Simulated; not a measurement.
# As2Ni2Eu, a composed functional: a self-consistent calculation at fixed positions

Program: an electronic-structure code (development build), plane waves with its own PAW datasets. The cell is a known structure type with other elements put in, then strained and with its atoms displaced. It was generated, and needn't be a real material.

## Input

Lengths are in Å, energies in eV and positions fractional. Keys for the starting density, mixing and convergence are left out.

```yaml
crystal:
  lattice:
    - [-0.004029, 4.018692, 0.008658]
    - [4.038596, -0.004029, -0.008596]
    - [2.027618, 1.996922, -4.867511]
  atoms:
    - { symbol: As, position: [0.357516, 0.368724, 0.249125] }
    - { symbol: As, position: [0.626541, 0.622192, 0.751601] }
    - { symbol: Ni, position: [0.748629, 0.253058, 0.492987] }
    - { symbol: Ni, position: [0.251213, 0.751966, 0.485936] }
    - { symbol: Eu, position: [0.013683, 0.006089, 0.988881] }
kpoints:
  mp_grid: { grid: [5, 5, 4], shift: [0.0, 0.5, 0.5] }
magnetization:
  spin_polarized: false
scf:
  occupations: { method: fermi_dirac }
  lower_state_search: standard
hamiltonian:
  pseudopotentials: { kind: paw }
  xc: { exchange: r2scan, correlation: pbesol }
basis:
  ecutwfc: 500
```

## Result

- Free energy: -30228.0449 eV per cell, -6045.6090 eV per atom (its zero depends on the PAW datasets)
- Energy extrapolated to zero smearing: -30227.9958 eV per cell
- Valence electrons: 83
- k-points at the start of the run: 50
- Spin: not polarised

Electrons near each atom are the smooth valence density's integral over a sphere (radii in Å: As 1.40, Ni 1.38, Eu 1.40). The spheres may overlap, only waves up to 11 Å⁻¹ are summed, and the values aren't ionic charges.

| Atom | Electrons |
|---|---|
| As 1 | 14.57 |
| As 2 | 14.50 |
| Ni 3 | 17.92 |
| Ni 4 | 17.92 |
| Eu 5 | 14.78 |

Long-wave Fourier components of the smooth valence density, as its integral over the cell times exp(-iG·r), in electrons:

| h k l | d, Å | Re | Im |
|---|---|---|---|
| 0 0 1 | 4.867 | -18.7 | -1.21 |
| 0 1 1 | 3.736 | -4.28 | -0.04 |
| 0 1 0 | 3.725 | -4.67 | -0.89 |
| 1 0 0 | 3.720 | -4.02 | -1.74 |
| 1 0 1 | 3.709 | -6.20 | -1.05 |
| 1 -1 0 | 2.852 | 1.81 | -0.45 |
| 1 1 1 | 2.846 | 1.73 | -0.38 |
| 0 1 2 | 2.535 | 19.1 | 0.97 |
| 1 0 -1 | 2.530 | 21.9 | -0.60 |
| 0 1 -1 | 2.524 | 20.1 | -0.44 |
| 1 0 2 | 2.519 | 20.5 | 1.07 |
| 1 -1 -1 | 2.467 | 31.6 | -2.16 |
| 1 1 0 | 2.457 | 31.0 | -1.44 |
| 1 1 2 | 2.457 | 33.6 | 3.10 |

This state isn't known to be the ground state.
